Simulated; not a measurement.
# P2O2Hg, r2SCAN: a self-consistent calculation at fixed positions

Program: an electronic-structure code (development build), plane waves with its own PAW datasets. The cell is a known structure type with other elements put in, then strained and with its atoms displaced. It was generated, and needn't be a real material.

## Input

Lengths are in Å, energies in eV and positions fractional. Keys for the starting density, mixing and convergence are left out.

```yaml
crystal:
  lattice:
    - [-0.065316, 3.334119, -0.006833]
    - [3.43631, -0.065316, 0.025055]
    - [1.636705, 1.647707, -6.338637]
  atoms:
    - { symbol: P, position: [0.308997, 0.32591, 0.348167] }
    - { symbol: P, position: [0.663548, 0.675886, 0.654355] }
    - { symbol: O, position: [0.149039, 0.161068, 0.701488] }
    - { symbol: O, position: [0.859278, 0.860355, 0.296202] }
    - { symbol: Hg, position: [0.001694, 0.000508, 0.997652] }
kpoints:
  mp_grid: { grid: [6, 5, 3], shift: [0.0, 0.5, 0.5] }
magnetization:
  spin_polarized: false
scf:
  occupations: { method: gaussian, width: 0.0121 }
  lower_state_search: "off"
hamiltonian:
  pseudopotentials: { kind: paw }
  xc: r2scan
basis:
  ecutwfc: 500
```

## Result

- Free energy: -16473.1434 eV per cell, -3294.6287 eV per atom (its zero depends on the PAW datasets)
- Energy extrapolated to zero smearing: -16473.1434 eV per cell
- Valence electrons: 42
- k-points at the start of the run: 46
- Spin: not polarised

Electrons near each atom are the smooth valence density's integral over a sphere (radii in Å: P 1.39, O 0.95, Hg 1.40). The spheres may overlap, only waves up to 11 Å⁻¹ are summed, and the values aren't ionic charges.

| Atom | Electrons |
|---|---|
| P 1 | 3.94 |
| P 2 | 3.95 |
| O 3 | 5.64 |
| O 4 | 5.63 |
| Hg 5 | 19.13 |

Long-wave Fourier components of the smooth valence density, as its integral over the cell times exp(-iG·r), in electrons:

| h k l | d, Å | Re | Im |
|---|---|---|---|
| 0 0 1 | 6.347 | 10.0 | 0.27 |
| 0 1 0 | 3.327 | 17.0 | -0.38 |
| 0 1 1 | 3.303 | 17.0 | -0.15 |
| 1 0 1 | 3.226 | 16.5 | -0.19 |
| 1 0 0 | 3.220 | 17.0 | -0.41 |
| 0 0 2 | 3.174 | 4.30 | 0.30 |
| 0 1 -1 | 2.686 | 6.02 | 0.37 |
| 0 1 2 | 2.647 | 5.86 | 0.63 |
| 1 0 2 | 2.623 | 5.63 | 0.44 |
| 1 0 -1 | 2.613 | 5.68 | 0.16 |
| 1 -1 0 | 2.439 | 19.4 | 0.40 |
| 1 1 1 | 2.347 | 18.5 | -0.52 |
| 1 -1 1 | 2.287 | 6.41 | -0.10 |
| 1 -1 -1 | 2.267 | 6.80 | -0.35 |

This state isn't known to be the ground state.
